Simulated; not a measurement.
# Ba2Ti2O6, r2SCAN: a self-consistent calculation at fixed positions

Program: an electronic-structure code (development build), plane waves with its own PAW datasets. The cell matches entry 1559964 of the Crystallography Open Database, at 0.970 times its volume per atom.

## Input

Lengths are in Å, energies in eV and positions fractional. Keys for the starting density, mixing and convergence are left out.

```yaml
crystal:
  lattice:
    - [3.95058938, 0.0, 3.98281399]
    - [0.0, 3.95058938, 0.0]
    - [3.95058938, 0.0, -3.98281399]
  atoms:
    - { symbol: Ba, position: [0.0, 0.0, 0.0] }
    - { symbol: Ba, position: [0.5, 0.0, 0.5] }
    - { symbol: Ti, position: [0.011, 0.5, 0.489] }
    - { symbol: Ti, position: [0.511, 0.5, 0.989] }
    - { symbol: O, position: [0.2395, 0.5, 0.2605] }
    - { symbol: O, position: [0.7395, 0.5, 0.7605] }
    - { symbol: O, position: [0.494, 0.0, 0.006] }
    - { symbol: O, position: [0.994, 0.0, 0.506] }
    - { symbol: O, position: [0.244, 0.5, 0.756] }
    - { symbol: O, position: [0.744, 0.5, 0.256] }
kpoints:
  mp_grid: { grid: [3, 5, 3], shift: [0.5, 0.0, 0.5] }
magnetization:
  spin_polarized: true
scf:
  occupations: { method: fermi_dirac }
hamiltonian:
  pseudopotentials: { kind: paw }
  xc: r2scan
basis:
  ecutwfc: 500
```

## Result

- Free energy: -20367.5470 eV per cell, -2036.7547 eV per atom (its zero depends on the PAW datasets)
- Energy extrapolated to zero smearing: -20367.5470 eV per cell
- Valence electrons: 80
- k-points at the start of the run: 12
- Spin: collinear, with every site's spin moment under 0.01 μB

Electrons near each atom are the smooth valence density's integral over a sphere (radii in Å: Ba 1.40, Ti 1.40, O 0.95). The spheres may overlap, only waves up to 11 Å⁻¹ are summed, and the values aren't ionic charges.

| Atom | Electrons |
|---|---|
| Ba 1 | 7.46 |
| Ba 2 | 7.46 |
| Ti 3 | 11.95 |
| Ti 4 | 11.95 |
| O 5 | 5.78 |
| O 6 | 5.78 |
| O 7 | 5.77 |
| O 8 | 5.77 |
| O 9 | 5.77 |
| O 10 | 5.77 |

Long-wave Fourier components of the smooth valence density, as its integral over the cell times exp(-iG·r), in electrons:

| h k l | d, Å | Re | Im |
|---|---|---|---|
| 1 0 -1 | 3.983 | -17.0 | 2.22 |
| 0 1 0 | 3.951 | -17.0 | 0.00 |
| 1 0 1 | 3.951 | -17.0 | 0.00 |
| 0 0 2 | 2.805 | 10.8 | 3.07 |
| 1 1 -1 | 2.805 | 10.8 | -3.07 |
| 1 -1 -1 | 2.805 | 10.8 | -3.07 |
| 2 0 0 | 2.805 | 10.8 | -3.07 |
| 1 1 1 | 2.793 | 10.7 | 0.00 |
| 1 -1 1 | 2.793 | 10.7 | 0.00 |
| 0 1 2 | 2.287 | 14.0 | -3.64 |
| 0 1 -2 | 2.287 | 14.0 | 3.64 |
| 2 1 0 | 2.287 | 14.0 | 3.64 |
| 2 -1 0 | 2.287 | 14.0 | 3.64 |
| 2 0 -2 | 1.991 | 28.8 | 0.91 |

This state isn't known to be the ground state.
